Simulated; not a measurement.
# AsO6CoCa2, PBE: a self-consistent calculation at fixed positions

Program: an electronic-structure code (development build), plane waves with its own PAW datasets. The cell is a known structure type with other elements put in, at an estimated volume. It was generated, and needn't be a real material.

## Input

Lengths are in Å, energies in eV and positions fractional. Keys for the starting density, mixing and convergence are left out.

```yaml
crystal:
  lattice:
    - [0.0, 3.948266, 3.948266]
    - [3.948266, 0.0, 3.948266]
    - [3.948266, 3.948266, 0.0]
  atoms:
    - { symbol: As, position: [0.0, 0.0, 0.0] }
    - { symbol: O, position: [0.75, 0.25, 0.25] }
    - { symbol: O, position: [0.25, 0.75, 0.25] }
    - { symbol: O, position: [0.25, 0.75, 0.75] }
    - { symbol: O, position: [0.75, 0.25, 0.75] }
    - { symbol: O, position: [0.25, 0.25, 0.75] }
    - { symbol: O, position: [0.75, 0.75, 0.25] }
    - { symbol: Co, position: [0.5, 0.5, 0.5] }
    - { symbol: Ca, position: [0.25, 0.25, 0.25] }
    - { symbol: Ca, position: [0.75, 0.75, 0.75] }
kpoints:
  mp_grid: { grid: [4, 4, 4], shift: [0.0, 0.0, 0.0] }
magnetization:
  spin_polarized: false
scf:
  occupations: { method: fermi_dirac, width: 0.0125 }
  lower_state_search: "off"
hamiltonian:
  pseudopotentials: { kind: paw }
  xc: pbe
basis:
  ecutwfc: 420
```

## Result

- Free energy: -17022.5475 eV per cell, -1702.2547 eV per atom (its zero depends on the PAW datasets)
- Energy extrapolated to zero smearing: -17022.5427 eV per cell
- Valence electrons: 88
- k-points at the start of the run: 8
- Spin: not polarised

Electrons near each atom are the smooth valence density's integral over a sphere (radii in Å: As 1.40, O 0.95, Co 1.39, Ca 1.40). The spheres may overlap, only waves up to 11 Å⁻¹ are summed, and the values aren't ionic charges.

| Atom | Electrons |
|---|---|
| As 1 | 14.74 |
| O 2 | 5.62 |
| O 3 | 5.62 |
| O 4 | 5.62 |
| O 5 | 5.62 |
| O 6 | 5.62 |
| O 7 | 5.62 |
| Co 8 | 17.13 |
| Ca 9 | 8.28 |
| Ca 10 | 8.28 |

Long-wave Fourier components of the smooth valence density, as its integral over the cell times exp(-iG·r), in electrons:

| h k l | d, Å | Re | Im |
|---|---|---|---|
| 0 0 1 | 4.559 | -2.47 | 0.00 |
| 0 1 0 | 4.559 | -2.47 | 0.00 |
| 1 0 0 | 4.559 | -2.47 | 0.00 |
| 1 1 1 | 4.559 | -2.47 | 0.00 |
| 0 1 1 | 3.948 | 21.9 | 0.00 |
| 1 0 1 | 3.948 | 21.9 | 0.00 |
| 1 1 0 | 3.948 | 21.9 | 0.00 |
| 0 1 -1 | 2.792 | 23.2 | 0.00 |
| 1 0 -1 | 2.792 | 23.2 | 0.00 |
| 1 1 2 | 2.792 | 23.2 | 0.00 |
| 1 -1 0 | 2.792 | 23.2 | 0.00 |
| 1 2 1 | 2.792 | 23.2 | 0.00 |
| 2 1 1 | 2.792 | 23.2 | 0.00 |
| 0 1 2 | 2.381 | -2.53 | 0.00 |

This state isn't known to be the ground state.
